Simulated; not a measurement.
# La3Sn6Co2, PBE: a self-consistent calculation at fixed positions

Program: an electronic-structure code (development build), plane waves with its own PAW datasets. The cell is a crystal's, with a point defect. It was generated, and needn't be a real material.

## Input

Lengths are in Å, energies in eV and positions fractional. Keys for the starting density, mixing and convergence are left out.

```yaml
crystal:
  lattice:
    - [4.547815, 0.077825, 0.118238]
    - [2.039924, -13.646331, 0.199939]
    - [-0.118495, 0.04694, -4.330205]
  atoms:
    - { symbol: La, position: [0.213165, 0.631437, 0.039337] }
    - { symbol: La, position: [0.797973, 0.368366, 0.01847] }
    - { symbol: Sn, position: [0.941367, 0.17765, 0.506766] }
    - { symbol: La, position: [0.471471, 0.012898, 0.5257] }
    - { symbol: Sn, position: [0.99346, 0.994999, 0.015932] }
    - { symbol: Sn, position: [0.267737, 0.431843, 0.453404] }
    - { symbol: Sn, position: [0.711506, 0.571012, 0.51091] }
    - { symbol: Sn, position: [0.426557, 0.174862, 0.019967] }
    - { symbol: Sn, position: [0.577159, 0.819122, 0.001592] }
    - { symbol: Co, position: [0.392754, 0.254054, 0.515747] }
    - { symbol: Co, position: [0.666588, 0.741756, 0.523099] }
kpoints:
  mp_grid: { grid: [4, 2, 4], shift: [0.5, 0.0, 0.5] }
magnetization:
  spin_polarized: false
scf:
  occupations: { method: fermi_dirac }
  lower_state_search: "off"
hamiltonian:
  pseudopotentials: { kind: paw }
  xc: pbe
basis:
  ecutwfc: 420
```

## Result

- Free energy: -65151.0601 eV per cell, -5922.8236 eV per atom (its zero depends on the PAW datasets)
- Energy extrapolated to zero smearing: -65150.9373 eV per cell
- Valence electrons: 151
- k-points at the start of the run: 16
- Spin: not polarised

Electrons near each atom are the smooth valence density's integral over a sphere (radii in Å: La 1.40, Sn 1.40, Co 1.39). The spheres may overlap, only waves up to 11 Å⁻¹ are summed, and the values aren't ionic charges.

| Atom | Electrons |
|---|---|
| La 1 | 8.22 |
| La 2 | 8.27 |
| Sn 3 | 12.47 |
| La 4 | 8.40 |
| Sn 5 | 12.33 |
| Sn 6 | 12.47 |
| Sn 7 | 12.50 |
| Sn 8 | 12.54 |
| Sn 9 | 12.41 |
| Co 10 | 17.10 |
| Co 11 | 16.77 |

Long-wave Fourier components of the smooth valence density, as its integral over the cell times exp(-iG·r), in electrons:

| h k l | d, Å | Re | Im |
|---|---|---|---|
| 0 1 0 | 13.677 | 1.81 | -12.2 |
| 0 2 0 | 6.838 | -19.2 | -12.1 |
| 0 3 0 | 4.559 | -5.55 | 0.66 |
| 1 0 0 | 4.505 | -24.3 | 6.49 |
| 1 1 0 | 4.454 | -25.0 | -4.08 |
| 0 0 1 | 4.325 | -22.5 | -2.07 |
| 0 1 -1 | 4.151 | 21.6 | 6.86 |
| 1 -1 0 | 4.123 | 28.6 | 5.37 |
| 0 1 1 | 4.097 | 17.3 | 12.8 |
| 1 2 0 | 4.009 | 26.2 | -10.7 |
| 0 2 -1 | 3.693 | 11.4 | 14.2 |
| 0 2 1 | 3.619 | 14.8 | 5.61 |
| 1 -2 0 | 3.556 | 22.7 | -3.18 |
| 1 3 0 | 3.435 | 21.9 | -2.58 |

This state isn't known to be the ground state.
